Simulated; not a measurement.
# P2Ni6, PBE: a self-consistent calculation at fixed positions

Program: an electronic-structure code (development build), plane waves with its own PAW datasets. The cell is a crystal's, with a point defect. It was generated, and needn't be a real material.

## Input

Lengths are in Å, energies in eV and positions fractional. Keys for the starting density, mixing and convergence are left out.

```yaml
crystal:
  lattice:
    - [2.148089, 3.753061, 0.0147]
    - [-2.198821, 3.782351, 0.013238]
    - [0.001396, 0.015407, 4.077059]
  atoms:
    - { symbol: P, position: [0.353824, 0.331028, 0.230118] }
    - { symbol: Ni, position: [0.655275, 0.674389, 0.744373] }
    - { symbol: Ni, position: [0.845498, 0.828163, 0.231028] }
    - { symbol: Ni, position: [0.173864, 0.660883, 0.743945] }
    - { symbol: Ni, position: [0.308764, 0.868467, 0.260299] }
    - { symbol: Ni, position: [0.134308, 0.177259, 0.744633] }
    - { symbol: Ni, position: [0.815058, 0.324345, 0.252375] }
    - { symbol: P, position: [0.695506, 0.135893, 0.745132] }
kpoints:
  mp_grid: { grid: [5, 5, 5], shift: [0.5, 0.0, 0.5] }
magnetization:
  spin_polarized: false
scf:
  occupations: { method: fermi_dirac }
  lower_state_search: "off"
hamiltonian:
  pseudopotentials: { kind: paw }
  xc: pbe
basis:
  ecutwfc: 420
```

## Result

- Free energy: -36544.5330 eV per cell, -4568.0666 eV per atom (its zero depends on the PAW datasets)
- Energy extrapolated to zero smearing: -36544.4590 eV per cell
- Valence electrons: 118
- k-points at the start of the run: 63
- Spin: not polarised

Electrons near each atom are the smooth valence density's integral over a sphere (radii in Å: P 1.39, Ni 1.38). The spheres may overlap, only waves up to 11 Å⁻¹ are summed, and the values aren't ionic charges.

| Atom | Electrons |
|---|---|
| P 1 | 6.27 |
| Ni 2 | 19.26 |
| Ni 3 | 19.39 |
| Ni 4 | 19.36 |
| Ni 5 | 19.31 |
| Ni 6 | 19.36 |
| Ni 7 | 19.49 |
| P 8 | 6.41 |

Long-wave Fourier components of the smooth valence density, as its integral over the cell times exp(-iG·r), in electrons:

| h k l | d, Å | Re | Im |
|---|---|---|---|
| 0 0 1 | 4.077 | -0.77 | 0.14 |
| 0 1 0 | 3.787 | 2.75 | 19.3 |
| 1 1 0 | 3.767 | 4.31 | -21.2 |
| 1 0 0 | 3.743 | 15.0 | 0.46 |
| 0 1 1 | 2.779 | -1.38 | -14.3 |
| 1 1 1 | 2.777 | 0.98 | -8.64 |
| 0 1 -1 | 2.771 | 2.20 | 15.0 |
| 1 0 1 | 2.763 | 19.3 | 2.10 |
| 1 1 -1 | 2.757 | -3.32 | 14.3 |
| 1 0 -1 | 2.751 | -17.8 | 2.09 |
| 1 2 0 | 2.188 | -21.4 | -7.00 |
| 1 -1 0 | 2.173 | 0.32 | -0.59 |
| 2 1 0 | 2.162 | 0.23 | 0.24 |
| 0 0 2 | 2.038 | -64.3 | -3.23 |

This state isn't known to be the ground state.
